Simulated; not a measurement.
# IrTi, PBEsol +U with spin-orbit coupling: a self-consistent calculation at fixed positions

Program: an electronic-structure code (development build), plane waves with its own PAW datasets. The cell is a known structure type with other elements put in, at an estimated volume. It was generated, and needn't be a real material.

## Input

Lengths are in Å, energies in eV and positions fractional. Keys for the starting density, mixing and convergence are left out.

```yaml
crystal:
  lattice:
    - [2.887069, 0.0, 0.0]
    - [0.0, 2.887069, 0.0]
    - [0.0, 0.0, 2.887069]
  atoms:
    - { symbol: Ir, position: [0.5, 0.5, 0.5], spin: 1, spin_axis: [1.0, 0.0, 0.0] }
    - { symbol: Ti, position: [0.0, 0.0, 0.0], spin: 1, spin_axis: [1.0, 0.0, 0.0] }
kpoints:
  mp_grid: { grid: [6, 6, 6], shift: [0.0, 0.0, 0.0] }
magnetization:
  noncollinear: true
  spin_orbit: true
scf:
  occupations: { method: fermi_dirac }
hamiltonian:
  pseudopotentials: { kind: paw_fr }
  xc: pbesol
  hubbard:
    projectors: all-electron-ortho-atomic
    sites:
      - { species: Ir, l: d, u_eff: 3.05 }
      - { species: Ti, l: d, u_eff: 1.73 }
basis:
  ecutwfc: 420
```

## Result

- Free energy: -14300.5398 eV per cell, -7150.2699 eV per atom (its zero depends on the PAW datasets)
- Energy extrapolated to zero smearing: -14300.5048 eV per cell
- Valence electrons: 29
- k-points at the start of the run: 40
- Spin: spinor wavefunctions
- Total spin moment of the cell: about (0.2, 0.0, 0.0) μB

Electrons near each atom are the smooth valence density's integral over a sphere (radii in Å: Ir 1.40, Ti 1.40). The spheres may overlap, only waves up to 11 Å⁻¹ are summed, and the values aren't ionic charges. The spin moments are the program's own, under a smooth weight round each atom that overlaps its neighbours', so an atom can show some of a neighbour's spin and they needn't add up to the total.

| Atom | Electrons | Spin moment (x, y, z), μB |
|---|---|---|
| Ir 1 | 16.77 | 0.12, 0.00, 0.00 |
| Ti 2 | 12.05 | 0.04, 0.00, 0.00 |

Eigenvalues of the Hubbard occupation matrices (spin and orbital together):

- Ir 1 5d: 0.71 0.71 0.76 0.76 0.83 0.83 0.87 0.87 0.87 0.87
- Ti 2 3d: 0.28 0.29 0.29 0.29 0.30 0.31 0.31 0.32 0.33 0.33

Long-wave Fourier components of the smooth valence density, as its integral over the cell times exp(-iG·r), in electrons:

| h k l | d, Å | Re | Im |
|---|---|---|---|
| 0 0 1 | 2.887 | -2.52 | 0.00 |
| 0 1 0 | 2.887 | -2.52 | 0.00 |
| 1 0 0 | 2.887 | -2.52 | 0.00 |
| 0 1 1 | 2.042 | 10.8 | 0.00 |
| 0 1 -1 | 2.042 | 10.8 | 0.00 |
| 1 0 1 | 2.042 | 10.8 | 0.00 |
| 1 0 -1 | 2.042 | 10.8 | 0.00 |
| 1 1 0 | 2.042 | 10.8 | 0.00 |
| 1 -1 0 | 2.042 | 10.8 | 0.00 |
| 1 1 1 | 1.667 | -0.16 | 0.00 |
| 1 1 -1 | 1.667 | -0.16 | 0.00 |
| 1 -1 1 | 1.667 | -0.16 | 0.00 |
| 1 -1 -1 | 1.667 | -0.16 | 0.00 |
| 0 0 2 | 1.444 | 5.25 | 0.00 |

This state isn't known to be the ground state.
